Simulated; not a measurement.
# LiRhF6, r2SCAN: a self-consistent calculation at fixed positions

Program: an electronic-structure code (development build), plane waves with its own PAW datasets. The cell is strained, with displaced atoms. It was generated, and needn't be a real material.

## Input

Lengths are in Å, energies in eV and positions fractional. Keys for the starting density, mixing and convergence are left out.

```yaml
crystal:
  lattice:
    - [2.411154, 4.297637, 0.00183]
    - [-2.719148, 4.475459, 0.040095]
    - [0.068216, -2.902573, 4.756034]
  atoms:
    - { symbol: Li, position: [0.489674, 0.533468, 0.503414] }
    - { symbol: Rh, position: [0.998262, 0.000769, 0.996952] }
    - { symbol: F, position: [0.258169, 0.889025, 0.772222] }
    - { symbol: F, position: [0.632471, 0.252271, 0.766726] }
    - { symbol: F, position: [0.875708, 0.61256, 0.753175] }
    - { symbol: F, position: [0.76164, 0.107959, 0.251461] }
    - { symbol: F, position: [0.352815, 0.759863, 0.228868] }
    - { symbol: F, position: [0.101354, 0.379835, 0.249054] }
kpoints:
  mp_grid: { grid: [5, 4, 4], shift: [0.5, 0.5, 0.5] }
magnetization:
  spin_polarized: false
scf:
  occupations: { method: fermi_dirac, width: 0.1461 }
  lower_state_search: "off"
hamiltonian:
  pseudopotentials: { kind: paw }
  xc: r2scan
basis:
  ecutwfc: 500
```

## Result

- Free energy: -11476.6356 eV per cell, -1434.5795 eV per atom (its zero depends on the PAW datasets)
- Energy extrapolated to zero smearing: -11476.3815 eV per cell
- Valence electrons: 62
- k-points at the start of the run: 40
- Spin: not polarised

Electrons near each atom are the smooth valence density's integral over a sphere (radii in Å: Li 1.40, Rh 1.40, F 0.96). The spheres may overlap, only waves up to 11 Å⁻¹ are summed, and the values aren't ionic charges.

| Atom | Electrons |
|---|---|
| Li 1 | 3.23 |
| Rh 2 | 16.50 |
| F 3 | 6.67 |
| F 4 | 6.64 |
| F 5 | 6.62 |
| F 6 | 6.64 |
| F 7 | 6.67 |
| F 8 | 6.62 |

Long-wave Fourier components of the smooth valence density, as the integral over the cell of the density times exp(-iG·r), in electrons:

| h k l | d, Å | Re | Im |
|---|---|---|---|
| 0 0 1 | 4.769 | 13.7 | 0.27 |
| 0 1 0 | 4.367 | 11.4 | 0.24 |
| 1 1 -1 | 4.177 | 10.9 | -0.11 |
| 1 0 0 | 4.102 | 12.1 | 0.33 |
| 0 1 -1 | 3.816 | 18.2 | 0.91 |
| 1 1 0 | 3.749 | 18.6 | -1.71 |
| 1 0 -1 | 3.693 | 18.0 | 0.81 |
| 0 1 1 | 2.838 | 8.73 | -0.26 |
| 1 1 -2 | 2.759 | 8.04 | 0.02 |
| 1 0 1 | 2.738 | 6.21 | -1.98 |
| 1 2 -1 | 2.615 | -3.60 | -1.37 |
| 1 -1 0 | 2.560 | -4.50 | 0.33 |
| 2 1 -1 | 2.463 | -2.05 | -0.90 |
| 0 1 -2 | 2.406 | 5.13 | -0.69 |

This state isn't known to be the ground state.
